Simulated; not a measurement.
# Y2Cd2O6, r2SCAN: a self-consistent calculation at fixed positions

Program: an electronic-structure code (development build), plane waves with its own PAW datasets. The cell is a known structure type with other elements put in, then strained and with its atoms displaced. It was generated, and needn't be a real material.

## Input

Lengths are in Å, energies in eV and positions fractional. Keys for the starting density, mixing and convergence are left out.

```yaml
crystal:
  lattice:
    - [1.947999, 3.36599, 0.021499]
    - [-3.846682, -0.028478, 0.012976]
    - [-0.040583, 0.101072, 12.047093]
  atoms:
    - { symbol: "Y", position: [0.983146, 0.999003, 0.995368] }
    - { symbol: "Y", position: [0.07329, 0.012694, 0.497366] }
    - { symbol: Cd, position: [0.699599, 0.286512, 0.235001] }
    - { symbol: Cd, position: [0.35208, 0.636367, 0.745984] }
    - { symbol: O, position: [0.967441, 0.981764, 0.252902] }
    - { symbol: O, position: [0.950676, 0.972228, 0.774486] }
    - { symbol: O, position: [0.669415, 0.355938, 0.090014] }
    - { symbol: O, position: [0.351335, 0.670829, 0.593673] }
    - { symbol: O, position: [0.70308, 0.376942, 0.381695] }
    - { symbol: O, position: [0.342259, 0.686777, 0.908942] }
kpoints:
  mp_grid: { grid: [5, 5, 2], shift: [0.5, 0.5, 0.0] }
magnetization:
  spin_polarized: false
scf:
  occupations: { method: fermi_dirac, width: 0.0215 }
  lower_state_search: "off"
hamiltonian:
  pseudopotentials: { kind: paw }
  xc: r2scan
basis:
  ecutwfc: 500
```

## Result

- Free energy: -27668.5707 eV per cell, -2766.8571 eV per atom (its zero depends on the PAW datasets)
- Energy extrapolated to zero smearing: -27668.5652 eV per cell
- Valence electrons: 98
- k-points at the start of the run: 26
- Spin: not polarised

Electrons near each atom are the smooth valence density's integral over a sphere (radii in Å: Y 1.40, Cd 1.40, O 0.95). The spheres may overlap, only waves up to 11 Å⁻¹ are summed, and the values aren't ionic charges.

| Atom | Electrons |
|---|---|
| Y 1 | 8.63 |
| Y 2 | 8.56 |
| Cd 3 | 19.93 |
| Cd 4 | 19.41 |
| O 5 | 5.60 |
| O 6 | 5.59 |
| O 7 | 5.80 |
| O 8 | 5.75 |
| O 9 | 5.73 |
| O 10 | 5.68 |

Long-wave Fourier components of the smooth valence density, as its integral over the cell times exp(-iG·r), in electrons:

| h k l | d, Å | Re | Im |
|---|---|---|---|
| 0 0 1 | 12.046 | 2.88 | -0.53 |
| 0 0 2 | 6.023 | -21.7 | -0.94 |
| 0 0 3 | 4.015 | -2.37 | 1.11 |
| 1 -1 0 | 3.358 | -3.35 | 5.75 |
| 1 0 0 | 3.351 | -1.98 | 3.50 |
| 0 1 0 | 3.315 | -2.15 | -0.56 |
| 1 0 1 | 3.243 | 33.9 | -0.03 |
| 1 -1 1 | 3.236 | -31.5 | 9.58 |
| 1 -1 -1 | 3.232 | 30.5 | -7.97 |
| 1 0 -1 | 3.215 | -33.2 | 9.71 |
| 0 1 1 | 3.208 | -32.3 | -5.87 |
| 0 1 -1 | 3.184 | 34.1 | 2.90 |
| 0 0 4 | 3.011 | 30.9 | 1.84 |
| 1 0 2 | 2.950 | 10.8 | -2.60 |

This state isn't known to be the ground state.
